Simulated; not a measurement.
# Cr16Ta8, a composed functional: a self-consistent calculation at fixed positions

Program: an electronic-structure code (development build), plane waves with its own PAW datasets. The cell is disordered. It was generated, and needn't be a real material.

## Input

Lengths are in Å, energies in eV and positions fractional. Keys for the starting density, mixing and convergence are left out.

```yaml
crystal:
  lattice:
    - [8.866092, -0.827601, -0.592267]
    - [-1.722772, 6.299257, -0.148354]
    - [-0.859193, -0.487651, 6.384615]
  atoms:
    - { symbol: Cr, position: [0.328351, 0.984255, 0.616784] }
    - { symbol: Cr, position: [0.945363, 0.785767, 0.911066] }
    - { symbol: Cr, position: [0.5524, 0.822738, 0.560781] }
    - { symbol: Cr, position: [0.60765, 0.468028, 0.945121] }
    - { symbol: Cr, position: [0.051981, 0.775646, 0.598405] }
    - { symbol: Cr, position: [0.138988, 0.152546, 0.590498] }
    - { symbol: Cr, position: [0.69975, 0.831856, 0.903338] }
    - { symbol: Cr, position: [0.772227, 0.664727, 0.581665] }
    - { symbol: Cr, position: [0.990585, 0.289308, 0.362493] }
    - { symbol: Cr, position: [0.613717, 0.121853, 0.850272] }
    - { symbol: Cr, position: [0.589925, 0.629836, 0.266113] }
    - { symbol: Cr, position: [0.053417, 0.523902, 0.843098] }
    - { symbol: Ta, position: [0.876943, 0.480285, 0.113753] }
    - { symbol: Ta, position: [0.982485, 0.169904, 0.993885] }
    - { symbol: Ta, position: [0.826003, 0.190499, 0.623467] }
    - { symbol: Ta, position: [0.249506, 0.587704, 0.609558] }
    - { symbol: Ta, position: [0.261354, 0.341089, 0.276499] }
    - { symbol: Ta, position: [0.651113, 0.020479, 0.217938] }
    - { symbol: Ta, position: [0.89698, 0.874996, 0.280849] }
    - { symbol: Ta, position: [0.22516, 0.040383, 0.936847] }
    - { symbol: Cr, position: [0.486141, 0.254013, 0.171302] }
    - { symbol: Cr, position: [0.415486, 0.364047, 0.642968] }
    - { symbol: Cr, position: [0.553348, 0.180424, 0.500592] }
    - { symbol: Cr, position: [0.172353, 0.734288, 0.229719] }
kpoints:
  mp_grid: { grid: [3, 3, 3], shift: [0.5, 0.0, 0.0] }
magnetization:
  spin_polarized: false
scf:
  occupations: { method: fermi_dirac, width: 0.0156 }
  lower_state_search: "off"
hamiltonian:
  pseudopotentials: { kind: paw }
  xc:
    exchange: { pbe: { weight: 1.0, kappa: 0.463, mu: 0.1071 } }
    correlation: { pbe: { weight: 1.0, beta: 0.086 } }
basis:
  ecutwfc: 420
```

## Result

- Free energy: -131348.0919 eV per cell, -5472.8372 eV per atom (its zero depends on the PAW datasets)
- Energy extrapolated to zero smearing: -131348.0818 eV per cell
- Valence electrons: 328
- k-points at the start of the run: 14
- Spin: not polarised

Electrons near each atom are the smooth valence density's integral over a sphere (radii in Å: Cr 1.40, Ta 1.40). The spheres may overlap, only waves up to 11 Å⁻¹ are summed, and the values aren't ionic charges.

| Atom | Electrons |
|---|---|
| Cr 1 | 14.33 |
| Cr 2 | 14.60 |
| Cr 3 | 13.96 |
| Cr 4 | 14.22 |
| Cr 5 | 14.37 |
| Cr 6 | 14.36 |
| Cr 7 | 14.24 |
| Cr 8 | 13.77 |
| Cr 9 | 14.51 |
| Cr 10 | 14.17 |
| Cr 11 | 14.04 |
| Cr 12 | 14.10 |
| Ta 13 | 11.80 |
| Ta 14 | 12.00 |
| Ta 15 | 11.69 |
| Ta 16 | 11.75 |
| Ta 17 | 11.61 |
| Ta 18 | 11.74 |
| Ta 19 | 11.76 |
| Ta 20 | 11.72 |
| Cr 21 | 14.31 |
| Cr 22 | 14.26 |
| Cr 23 | 14.44 |
| Cr 24 | 13.38 |

Long-wave Fourier components of the smooth valence density, as its integral over the cell times exp(-iG·r), in electrons:

| h k l | d, Å | Re | Im |
|---|---|---|---|
| 1 0 0 | 8.143 | 4.93 | 15.1 |
| 0 0 1 | 6.281 | -16.7 | 16.3 |
| 0 1 0 | 6.061 | 10.3 | -5.49 |
| 1 -1 0 | 6.046 | 11.2 | -19.0 |
| 1 0 -1 | 5.628 | 7.75 | 23.2 |
| 0 1 -1 | 4.697 | 0.84 | -10.8 |
| 1 0 1 | 4.505 | 17.6 | 26.0 |
| 1 -1 -1 | 4.424 | -10.1 | -7.88 |
| 1 -1 1 | 4.291 | 15.0 | -20.0 |
| 1 1 0 | 4.179 | -21.9 | 24.3 |
| 2 -1 0 | 4.165 | -23.3 | 16.2 |
| 0 1 1 | 4.089 | -15.1 | 11.9 |
| 2 0 0 | 4.071 | 23.3 | -37.1 |
| 1 1 -1 | 3.878 | 5.60 | 12.7 |

This state isn't known to be the ground state.
